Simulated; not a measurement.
# Se2Na2Pd2, r2SCAN: a self-consistent calculation at fixed positions

Program: an electronic-structure code (development build), plane waves with its own PAW datasets. The cell is a known structure type with other elements put in, then strained and with its atoms displaced. It was generated, and needn't be a real material.

## Input

Lengths are in Å, energies in eV and positions fractional. Keys for the starting density, mixing and convergence are left out.

```yaml
crystal:
  lattice:
    - [4.009501, -0.012449, 0.003909]
    - [-0.012449, 4.060295, 0.006446]
    - [0.006502, 0.010722, 6.657903]
  atoms:
    - { symbol: Se, position: [0.230197, 0.253351, 0.733404] }
    - { symbol: Se, position: [0.730463, 0.678612, 0.284564] }
    - { symbol: Na, position: [0.310352, 0.286373, 0.176293] }
    - { symbol: Na, position: [0.748511, 0.696465, 0.85936] }
    - { symbol: Pd, position: [0.713754, 0.25014, 0.489938] }
    - { symbol: Pd, position: [0.238472, 0.756259, 0.504216] }
kpoints:
  mp_grid: { grid: [5, 5, 3], shift: [0.5, 0.5, 0.0] }
magnetization:
  spin_polarized: false
scf:
  occupations: { method: methfessel_paxton, width: 0.0851 }
  lower_state_search: "off"
hamiltonian:
  pseudopotentials: { kind: paw }
  xc: r2scan
basis:
  ecutwfc: 500
```

## Result

- Free energy: -27907.3132 eV per cell, -4651.2189 eV per atom (its zero depends on the PAW datasets)
- Energy extrapolated to zero smearing: -27907.3132 eV per cell
- Valence electrons: 86
- k-points at the start of the run: 38
- Spin: not polarised

Electrons near each atom are the smooth valence density's integral over a sphere (radii in Å: Se 1.40, Na 1.40, Pd 1.40). The spheres may overlap, only waves up to 11 Å⁻¹ are summed, and the values aren't ionic charges.

| Atom | Electrons |
|---|---|
| Se 1 | 15.24 |
| Se 2 | 15.50 |
| Na 3 | 8.53 |
| Na 4 | 8.36 |
| Pd 5 | 17.68 |
| Pd 6 | 17.54 |

Long-wave Fourier components of the smooth valence density, as its integral over the cell times exp(-iG·r), in electrons:

| h k l | d, Å | Re | Im |
|---|---|---|---|
| 0 0 1 | 6.658 | -28.5 | -1.33 |
| 0 1 0 | 4.060 | -9.42 | -1.54 |
| 1 0 0 | 4.009 | -4.95 | 0.16 |
| 0 1 1 | 3.471 | 8.26 | 4.48 |
| 0 1 -1 | 3.462 | -11.4 | -4.32 |
| 1 0 1 | 3.438 | 13.9 | 5.95 |
| 1 0 -1 | 3.432 | -12.0 | -4.79 |
| 0 0 2 | 3.329 | -2.43 | 4.75 |
| 1 -1 0 | 2.862 | 11.0 | -8.76 |
| 1 1 0 | 2.844 | -8.67 | -2.41 |
| 1 -1 -1 | 2.630 | 28.0 | 2.38 |
| 1 -1 1 | 2.628 | 20.1 | 2.37 |
| 1 1 1 | 2.619 | -22.9 | -3.17 |
| 1 1 -1 | 2.612 | -24.5 | 0.84 |

This state isn't known to be the ground state.
